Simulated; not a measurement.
# Pr2Al8Co2, r2SCAN: a self-consistent calculation at fixed positions

Program: an electronic-structure code (development build), plane waves with its own PAW datasets. The cell is a known structure type with other elements put in, then strained and with its atoms displaced. It was generated, and needn't be a real material.

## Input

Lengths are in Å, energies in eV and positions fractional. Keys for the starting density, mixing and convergence are left out.

```yaml
crystal:
  lattice:
    - [7.486097, 0.10342, -0.146589]
    - [0.054819, 3.938886, 0.015803]
    - [-0.133683, 0.027189, 6.793093]
  atoms:
    - { symbol: Pr, position: [0.252764, 0.028285, 0.381006] }
    - { symbol: Pr, position: [0.756267, 0.010979, 0.595283] }
    - { symbol: Al, position: [0.99625, 0.020032, 0.980602] }
    - { symbol: Al, position: [0.498116, 0.027834, 0.992191] }
    - { symbol: Al, position: [0.264964, 0.494375, 0.015446] }
    - { symbol: Al, position: [0.736065, 0.492548, 0.990164] }
    - { symbol: Co, position: [0.250061, 0.979664, 0.818719] }
    - { symbol: Co, position: [0.751418, 0.9826, 0.178453] }
    - { symbol: Al, position: [0.076459, 0.513741, 0.712606] }
    - { symbol: Al, position: [0.428065, 0.507814, 0.697474] }
    - { symbol: Al, position: [0.546529, 0.4835, 0.292547] }
    - { symbol: Al, position: [0.9434, 0.5062, 0.292175] }
kpoints:
  mp_grid: { grid: [3, 5, 3], shift: [0.5, 0.0, 0.5] }
magnetization:
  spin_polarized: false
scf:
  occupations: { method: fermi_dirac }
  lower_state_search: standard
hamiltonian:
  pseudopotentials: { kind: paw }
  xc: r2scan
basis:
  ecutwfc: 500
```

## Result

- Free energy: -28485.8451 eV per cell, -2373.8204 eV per atom (its zero depends on the PAW datasets)
- Energy extrapolated to zero smearing: -28485.4956 eV per cell
- Valence electrons: 84
- k-points at the start of the run: 23
- Spin: not polarised

Electrons near each atom are the smooth valence density's integral over a sphere (radii in Å: Pr 1.40, Al 1.40, Co 1.39). The spheres may overlap, only waves up to 11 Å⁻¹ are summed, and the values aren't ionic charges.

| Atom | Electrons |
|---|---|
| Pr 1 | 10.51 |
| Pr 2 | 10.46 |
| Al 3 | 2.47 |
| Al 4 | 2.72 |
| Al 5 | 2.60 |
| Al 6 | 2.53 |
| Co 7 | 17.43 |
| Co 8 | 17.28 |
| Al 9 | 2.38 |
| Al 10 | 2.32 |
| Al 11 | 2.30 |
| Al 12 | 2.25 |

Long-wave Fourier components of the smooth valence density, as the integral over the cell of the density times exp(-iG·r), in electrons:

| h k l | d, Å | Re | Im |
|---|---|---|---|
| 1 0 0 | 7.480 | -0.12 | -0.62 |
| 0 0 1 | 6.789 | 3.31 | -0.86 |
| 1 0 -1 | 5.129 | -18.6 | -0.83 |
| 1 0 1 | 4.931 | 17.9 | -0.06 |
| 0 1 0 | 3.938 | 38.7 | 1.07 |
| 2 0 0 | 3.740 | -39.8 | 1.29 |
| 1 1 0 | 3.525 | 0.06 | 0.62 |
| 1 -1 0 | 3.445 | 0.84 | 0.13 |
| 0 1 1 | 3.419 | 1.25 | 1.82 |
| 0 0 2 | 3.394 | -13.9 | 0.34 |
| 0 1 -1 | 3.393 | 3.17 | 2.72 |
| 2 0 -1 | 3.332 | -2.23 | -0.97 |
| 2 0 1 | 3.222 | -2.02 | 0.01 |
| 1 1 -1 | 3.142 | -14.9 | -4.36 |

This state isn't known to be the ground state. Spin polarisation was switched off, and a magnetic state may lie much lower.
